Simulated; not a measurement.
# Ni2GaCuS3Se, r2SCAN +U: a self-consistent calculation at fixed positions

Program: an electronic-structure code (development build), plane waves with its own PAW datasets. The cell is a crystal's, with a point defect. It was generated, and needn't be a real material.

## Input

Lengths are in Å, energies in eV and positions fractional. Keys for the starting density, mixing and convergence are left out.

```yaml
crystal:
  lattice:
    - [0.049428, 5.417891, -0.015112]
    - [5.494316, 0.049428, -0.057128]
    - [2.828265, 2.748577, -5.376316]
  atoms:
    - { symbol: Ni, position: [0.734898, 0.240392, 0.518349] }
    - { symbol: Ni, position: [0.259268, 0.750757, 0.49954] }
    - { symbol: Ga, position: [0.99472, 0.984151, 0.996764] }
    - { symbol: Cu, position: [0.52661, 0.532595, 0.993296] }
    - { symbol: S, position: [0.623252, 0.626393, 0.274374] }
    - { symbol: S, position: [0.351964, 0.849699, 0.763576] }
    - { symbol: Se, position: [0.130026, 0.109808, 0.263508] }
    - { symbol: S, position: [0.899299, 0.364583, 0.738634] }
kpoints:
  mp_grid: { grid: [4, 4, 4], shift: [0.5, 0.5, 0.0] }
magnetization:
  spin_polarized: false
scf:
  occupations: { method: fermi_dirac }
  lower_state_search: "off"
hamiltonian:
  pseudopotentials: { kind: paw }
  xc: r2scan
  hubbard:
    projectors: all-electron-ortho-atomic
    sites: [{ species: Ga, l: d, u_eff: 7.99 }]
total_charge: 1
basis:
  ecutwfc: 500
```

## Result

- Free energy: -30318.0477 eV per cell, -3789.7560 eV per atom (its zero depends on the PAW datasets)
- Energy extrapolated to zero smearing: -30317.9344 eV per cell
- Valence electrons: 101
- k-points at the start of the run: 32
- Spin: not polarised

Electrons near each atom are the smooth valence density's integral over a sphere (radii in Å: Ni 1.38, Ga 1.40, Cu 1.40, S 1.32, Se 1.40). The spheres may overlap, only waves up to 11 Å⁻¹ are summed, and the values aren't ionic charges.

| Atom | Electrons |
|---|---|
| Ni 1 | 17.39 |
| Ni 2 | 17.68 |
| Ga 3 | 12.22 |
| Cu 4 | 18.39 |
| S 5 | 5.36 |
| S 6 | 5.36 |
| Se 7 | 15.05 |
| S 8 | 5.30 |

Eigenvalues of the Hubbard occupation matrices (for one spin):

- Ga 3 3d: 1.00 1.00 1.00 1.00 1.00

Long-wave Fourier components of the smooth valence density, as its integral over the cell times exp(-iG·r), in electrons:

| h k l | d, Å | Re | Im |
|---|---|---|---|
| 0 0 1 | 5.339 | -5.74 | -6.48 |
| 0 1 1 | 4.926 | -10.8 | -2.91 |
| 0 1 0 | 4.843 | 2.42 | -0.71 |
| 1 0 1 | 4.841 | -12.0 | -2.69 |
| 1 0 0 | 4.821 | -1.11 | -4.63 |
| 1 1 1 | 3.892 | -13.6 | -1.77 |
| 1 -1 0 | 3.823 | 4.93 | -0.45 |
| 1 1 2 | 3.173 | 52.6 | 15.0 |
| 1 -1 -1 | 3.124 | 51.9 | 19.7 |
| 1 1 0 | 3.118 | 51.5 | -22.1 |
| 1 -1 1 | 3.092 | 47.8 | -19.9 |
| 0 1 2 | 3.016 | -14.2 | 9.49 |
| 1 0 2 | 2.982 | -9.05 | 8.49 |
| 1 0 -1 | 2.968 | 3.33 | 8.52 |

This state isn't known to be the ground state.
